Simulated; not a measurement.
# HgY, a composed functional: a self-consistent calculation at fixed positions

Program: an electronic-structure code (development build), plane waves with its own PAW datasets. The cell is a known structure type with other elements put in, at an estimated volume. It was generated, and needn't be a real material.

## Input

Lengths are in Å, energies in eV and positions fractional. Keys for the starting density, mixing and convergence are left out.

```yaml
crystal:
  lattice:
    - [3.762527, 0.0, 0.0]
    - [0.0, 3.762527, 0.0]
    - [0.0, 0.0, 3.762527]
  atoms:
    - { symbol: Hg, position: [0.0, 0.0, 0.0] }
    - { symbol: "Y", position: [0.5, 0.5, 0.5] }
kpoints:
  mp_grid: { grid: [5, 5, 5], shift: [0.0, 0.0, 0.0] }
magnetization:
  spin_polarized: false
scf:
  occupations: { method: fermi_dirac }
  lower_state_search: "off"
hamiltonian:
  pseudopotentials: { kind: paw }
  xc: { exchange: { slater: 0.6, b88: 0.4 }, correlation: lyp }
basis:
  ecutwfc: 420
```

## Result

- Free energy: -17350.2370 eV per cell, -8675.1185 eV per atom (its zero depends on the PAW datasets)
- Energy extrapolated to zero smearing: -17350.1941 eV per cell
- Valence electrons: 31
- k-points at the start of the run: 10
- Spin: not polarised

Electrons near each atom are the smooth valence density's integral over a sphere (radii in Å: Hg 1.40, Y 1.40). The spheres may overlap, only waves up to 11 Å⁻¹ are summed, and the values aren't ionic charges.

| Atom | Electrons |
|---|---|
| Hg 1 | 18.66 |
| Y 2 | 8.78 |

Long-wave Fourier components of the smooth valence density, as its integral over the cell times exp(-iG·r), in electrons:

| h k l | d, Å | Re | Im |
|---|---|---|---|
| 0 0 1 | 3.763 | 8.17 | 0.00 |
| 0 1 0 | 3.763 | 8.17 | 0.00 |
| 1 0 0 | 3.763 | 8.17 | 0.00 |
| 0 1 1 | 2.660 | 15.6 | 0.00 |
| 0 1 -1 | 2.660 | 15.6 | 0.00 |
| 1 0 1 | 2.660 | 15.6 | 0.00 |
| 1 0 -1 | 2.660 | 15.6 | 0.00 |
| 1 1 0 | 2.660 | 15.6 | 0.00 |
| 1 -1 0 | 2.660 | 15.6 | 0.00 |
| 1 1 1 | 2.172 | 5.28 | 0.00 |
| 1 1 -1 | 2.172 | 5.28 | 0.00 |
| 1 -1 1 | 2.172 | 5.28 | 0.00 |
| 1 -1 -1 | 2.172 | 5.28 | 0.00 |
| 0 0 2 | 1.881 | 9.45 | 0.00 |

This state isn't known to be the ground state.
